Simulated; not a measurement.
# LuS2Na, PBE: a self-consistent calculation at fixed positions

Program: an electronic-structure code (development build), plane waves with its own PAW datasets. The cell is disordered. It was generated, and needn't be a real material.

## Input

Lengths are in Å, energies in eV and positions fractional. Keys for the starting density, mixing and convergence are left out.

```yaml
crystal:
  lattice:
    - [4.246199, 0.467182, -0.227088]
    - [0.340389, 4.844009, 0.038165]
    - [0.006126, 0.462237, 4.439887]
  atoms:
    - { symbol: Lu, position: [0.001099, 0.819685, 0.905327] }
    - { symbol: S, position: [0.161974, 0.440269, 0.476735] }
    - { symbol: S, position: [0.592117, 0.696039, 0.450592] }
    - { symbol: Na, position: [0.568174, 0.341794, 0.036388] }
kpoints:
  mp_grid: { grid: [4, 4, 4], shift: [0.5, 0.0, 0.0] }
magnetization:
  spin_polarized: false
scf:
  occupations: { method: fermi_dirac }
  lower_state_search: "off"
hamiltonian:
  pseudopotentials: { kind: paw }
  xc: pbe
basis:
  ecutwfc: 420
```

## Result

- Free energy: -18023.6393 eV per cell, -4505.9098 eV per atom (its zero depends on the PAW datasets)
- Energy extrapolated to zero smearing: -18023.5918 eV per cell
- Valence electrons: 46
- k-points at the start of the run: 32
- Spin: not polarised

Electrons near each atom are the smooth valence density's integral over a sphere (radii in Å: Lu 1.40, S 1.32, Na 1.40). The spheres may overlap, only waves up to 11 Å⁻¹ are summed, and the values aren't ionic charges.

| Atom | Electrons |
|---|---|
| Lu 1 | 22.72 |
| S 2 | 5.29 |
| S 3 | 5.29 |
| Na 4 | 8.43 |

Long-wave Fourier components of the smooth valence density, as its integral over the cell times exp(-iG·r), in electrons:

| h k l | d, Å | Re | Im |
|---|---|---|---|
| 0 1 0 | 4.744 | -0.83 | 14.9 |
| 0 0 1 | 4.428 | 16.1 | 7.82 |
| 1 0 0 | 4.202 | 12.0 | 1.77 |
| 1 1 0 | 3.479 | 10.4 | 19.3 |
| 0 1 1 | 3.451 | -3.25 | 12.4 |
| 1 0 -1 | 3.146 | 8.52 | -8.22 |
| 0 1 -1 | 3.058 | 15.2 | 0.57 |
| 1 0 1 | 2.959 | 9.73 | 14.8 |
| 1 -1 0 | 2.892 | 9.43 | -17.8 |
| 1 1 1 | 2.787 | 5.43 | 19.5 |
| 1 1 -1 | 2.687 | 20.8 | 13.0 |
| 1 -1 -1 | 2.561 | -1.94 | -23.4 |
| 0 2 0 | 2.372 | -11.9 | 16.7 |
| 1 -1 1 | 2.303 | 11.4 | -15.6 |

This state isn't known to be the ground state.
